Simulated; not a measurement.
# Pt4Zn2Cd3Rh, a composed functional: a self-consistent calculation at fixed positions

Program: an electronic-structure code (development build), plane waves with its own PAW datasets. The cell is a stack of two films. It was generated, and needn't be a real material.

## Input

Lengths are in Å, energies in eV and positions fractional. Keys for the starting density, mixing and convergence are left out.

```yaml
crystal:
  lattice:
    - [3.04401, -0.00302, -0.017801]
    - [-0.00302, 3.100822, 0.018401]
    - [-0.098348, 0.101663, 16.903305]
  atoms:
    - { symbol: Pt, position: [0.609514, 0.458363, 0.051824] }
    - { symbol: Pt, position: [0.552264, 0.467738, 0.430731] }
    - { symbol: Pt, position: [0.545995, 0.422325, 0.255613] }
    - { symbol: Pt, position: [0.545423, 0.533932, 0.615422] }
    - { symbol: Zn, position: [0.076948, 0.914955, 0.323159] }
    - { symbol: Zn, position: [0.038508, 0.945345, 0.70698] }
    - { symbol: Cd, position: [0.012658, 0.914287, 0.14692] }
    - { symbol: Cd, position: [0.051832, 0.915983, 0.531306] }
    - { symbol: Rh, position: [0.71594, 0.126516, 0.834491] }
    - { symbol: Cd, position: [0.189724, 0.646283, 0.937869] }
kpoints:
  mp_grid: { grid: [6, 6, 1], shift: [0.0, 0.0, 0.0] }
magnetization:
  spin_polarized: false
scf:
  occupations: { method: fermi_dirac }
  lower_state_search: "off"
hamiltonian:
  pseudopotentials: { kind: paw }
  xc: { exchange: { rpw86: 0.12, pbe: 0.88 }, correlation: pbe }
basis:
  ecutwfc: 420
```

## Result

- Free energy: -87962.1065 eV per cell, -8796.2106 eV per atom (its zero depends on the PAW datasets)
- Energy extrapolated to zero smearing: -87962.0230 eV per cell
- Valence electrons: 173
- k-points at the start of the run: 20
- Spin: not polarised

Electrons near each atom are the smooth valence density's integral over a sphere (radii in Å: Pt 1.40, Zn 1.40, Cd 1.40, Rh 1.40). The spheres may overlap, only waves up to 11 Å⁻¹ are summed, and the values aren't ionic charges.

| Atom | Electrons |
|---|---|
| Pt 1 | 17.18 |
| Pt 2 | 16.94 |
| Pt 3 | 17.19 |
| Pt 4 | 17.30 |
| Zn 5 | 11.83 |
| Zn 6 | 11.42 |
| Cd 7 | 19.11 |
| Cd 8 | 19.40 |
| Rh 9 | 16.08 |
| Cd 10 | 19.11 |

Long-wave Fourier components of the smooth valence density, as its integral over the cell times exp(-iG·r), in electrons:

| h k l | d, Å | Re | Im |
|---|---|---|---|
| 0 0 1 | 16.901 | -2.29 | -8.19 |
| 0 0 2 | 8.451 | 10.7 | -7.78 |
| 0 0 3 | 5.634 | -5.77 | 14.9 |
| 0 0 4 | 4.225 | -5.58 | -4.04 |
| 0 0 5 | 3.380 | -10.1 | -1.93 |
| 0 1 0 | 3.101 | -4.14 | 16.4 |
| 0 1 1 | 3.056 | -6.22 | 6.73 |
| 1 0 0 | 3.044 | 4.81 | 3.38 |
| 0 1 -1 | 3.043 | -4.83 | -9.50 |
| 1 0 -1 | 3.002 | 4.23 | -2.88 |
| 1 0 1 | 2.990 | 2.01 | 4.01 |
| 0 1 2 | 2.922 | -10.7 | 7.20 |
| 0 1 -2 | 2.900 | -28.3 | 17.0 |
| 1 0 -2 | 2.874 | -6.22 | -0.77 |

This state isn't known to be the ground state.
